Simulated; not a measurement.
# Pd2Dy, PBE +U: a self-consistent calculation at fixed positions

Program: an electronic-structure code (development build), plane waves with its own PAW datasets. The cell matches entry 1542024 of the Crystallography Open Database, at 1.029 times its volume per atom.

## Input

Lengths are in Å, energies in eV and positions fractional. Keys for the starting density, mixing and convergence are left out.

```yaml
crystal:
  lattice:
    - [-2.04040973, 2.04040973, 4.96927099]
    - [2.04040973, -2.04040973, 4.96927099]
    - [2.04040973, 2.04040973, -4.96927099]
  atoms:
    - { symbol: Pd, position: [0.75, 0.25, 0.5] }
    - { symbol: Pd, position: [0.25, 0.75, 0.5] }
    - { symbol: Dy, position: [0.0, 0.0, 0.0] }
kpoints:
  mp_grid: { grid: [5, 5, 6], shift: [0.0, 0.0, 0.0] }
magnetization:
  spin_polarized: true
scf:
  occupations: { method: fermi_dirac, width: 0.0901 }
hamiltonian:
  pseudopotentials: { kind: paw }
  xc: pbe
  hubbard:
    projectors: all-electron-ortho-atomic
    sites: [{ species: Dy, l: f, u_eff: 7.16 }]
basis:
  ecutwfc: 420
```

## Result

- Free energy: -24551.1970 eV per cell, -8183.7323 eV per atom (its zero depends on the PAW datasets)
- Energy extrapolated to zero smearing: -24551.1657 eV per cell
- Valence electrons: 56
- k-points at the start of the run: 76 (the crystal's symmetry wasn't imposed)
- Spin: collinear
- Total spin moment of the cell: about 5.2 μB

Electrons near each atom are the smooth valence density's integral over a sphere (radii in Å: Pd 1.40, Dy 1.40). The spheres may overlap, only waves up to 11 Å⁻¹ are summed, and the values aren't ionic charges. The spin moments are the program's own, from other spheres that don't overlap.

| Atom | Electrons | Spin moment, μB |
|---|---|---|
| Pd 1 | 17.10 | -0.03 |
| Pd 2 | 17.10 | -0.03 |
| Dy 3 | 17.47 | 5.11 |

Eigenvalues of the Hubbard occupation matrices (spin up; spin down):

- Dy 3 4f: 1.00 1.00 1.00 1.00 1.00 1.00 1.00; 0.00 0.00 0.01 0.01 0.01 1.00 1.00

Long-wave Fourier components of the smooth valence density, as its integral over the cell times exp(-iG·r), in electrons:

| h k l | d, Å | Re | Im |
|---|---|---|---|
| 1 1 -1 | 4.969 | -14.4 | 0.00 |
| 0 1 0 | 3.775 | 14.3 | 0.00 |
| 0 1 -1 | 3.775 | 14.3 | 0.00 |
| 1 0 0 | 3.775 | 14.3 | 0.00 |
| 1 0 -1 | 3.775 | 14.3 | 0.00 |
| 0 0 1 | 2.886 | -10.3 | 0.00 |
| 1 -1 0 | 2.886 | -10.3 | 0.00 |
| 1 2 -2 | 2.572 | 11.0 | 0.00 |
| 1 2 -1 | 2.572 | 11.0 | 0.00 |
| 2 1 -2 | 2.572 | 11.0 | 0.00 |
| 2 1 -1 | 2.572 | 11.0 | 0.00 |
| 0 2 -1 | 2.495 | 30.4 | 0.00 |
| 1 1 0 | 2.495 | 30.4 | 0.00 |
| 1 1 -2 | 2.495 | 30.4 | 0.00 |

This state isn't known to be the ground state. An open f shell has many self-consistent states, and a run often ends in a higher one.
